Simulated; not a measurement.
# Mn4Te2O8, PBE: a self-consistent calculation at fixed positions

Program: an electronic-structure code (development build), plane waves with its own PAW datasets. The cell is a known structure type with other elements put in, then strained and with its atoms displaced. It was generated, and needn't be a real material.

## Input

Lengths are in Å, energies in eV and positions fractional. Keys for the starting density, mixing and convergence are left out.

```yaml
crystal:
  lattice:
    - [5.681132, -0.010985, 0.00027]
    - [-0.019361, 9.878602, 0.025821]
    - [0.000152, 0.008224, 3.147682]
  atoms:
    - { symbol: Mn, position: [0.084929, 0.322254, 0.497564] }
    - { symbol: Mn, position: [0.922686, 0.676517, 0.491224] }
    - { symbol: Mn, position: [0.55522, 0.174305, 0.509071] }
    - { symbol: Mn, position: [0.431825, 0.822688, 0.501738] }
    - { symbol: Te, position: [0.997823, 0.001596, 0.013276] }
    - { symbol: Te, position: [0.50405, 0.500984, 0.003359] }
    - { symbol: O, position: [0.220509, 0.04594, 0.490281] }
    - { symbol: O, position: [0.772534, 0.955903, 0.516478] }
    - { symbol: O, position: [0.719632, 0.458264, 0.491043] }
    - { symbol: O, position: [0.270974, 0.550418, 0.501889] }
    - { symbol: O, position: [0.375631, 0.314057, 0.969507] }
    - { symbol: O, position: [0.630809, 0.685155, 0.006254] }
    - { symbol: O, position: [0.866701, 0.193002, 0.984938] }
    - { symbol: O, position: [0.122628, 0.816047, 0.032288] }
kpoints:
  mp_grid: { grid: [3, 2, 6], shift: [0.0, 0.0, 0.0] }
magnetization:
  spin_polarized: false
scf:
  occupations: { method: fermi_dirac }
  lower_state_search: "off"
hamiltonian:
  pseudopotentials: { kind: paw }
  xc: pbe
basis:
  ecutwfc: 420
```

## Result

- Free energy: -34074.5562 eV per cell, -2433.8969 eV per atom (its zero depends on the PAW datasets)
- Energy extrapolated to zero smearing: -34074.0358 eV per cell
- Valence electrons: 140
- k-points at the start of the run: 20
- Spin: not polarised

Electrons near each atom are the smooth valence density's integral over a sphere (radii in Å: Mn 1.40, Te 1.40, O 0.95). The spheres may overlap, only waves up to 11 Å⁻¹ are summed, and the values aren't ionic charges.

| Atom | Electrons |
|---|---|
| Mn 1 | 13.94 |
| Mn 2 | 13.97 |
| Mn 3 | 13.95 |
| Mn 4 | 13.92 |
| Te 5 | 14.63 |
| Te 6 | 14.70 |
| O 7 | 5.69 |
| O 8 | 5.67 |
| O 9 | 5.70 |
| O 10 | 5.64 |
| O 11 | 5.64 |
| O 12 | 5.65 |
| O 13 | 5.59 |
| O 14 | 5.63 |

Long-wave Fourier components of the smooth valence density, as its integral over the cell times exp(-iG·r), in electrons:

| h k l | d, Å | Re | Im |
|---|---|---|---|
| 0 1 0 | 9.878 | 0.04 | 0.12 |
| 1 0 0 | 5.681 | -1.37 | -0.65 |
| 0 2 0 | 4.939 | -2.88 | -1.02 |
| 1 -1 0 | 4.933 | 16.0 | -1.01 |
| 1 1 0 | 4.917 | 11.1 | 0.11 |
| 1 -2 0 | 3.735 | -15.2 | 0.98 |
| 1 2 0 | 3.720 | 15.8 | 1.53 |
| 0 3 0 | 3.293 | 0.25 | 0.72 |
| 0 0 1 | 3.148 | -23.6 | -0.82 |
| 0 1 1 | 3.004 | 2.36 | -0.39 |
| 0 1 -1 | 2.995 | -3.00 | -0.34 |
| 1 -3 0 | 2.854 | 43.6 | -0.42 |
| 1 3 0 | 2.844 | 44.2 | 0.46 |
| 2 0 0 | 2.841 | 25.7 | -0.37 |

This state isn't known to be the ground state.
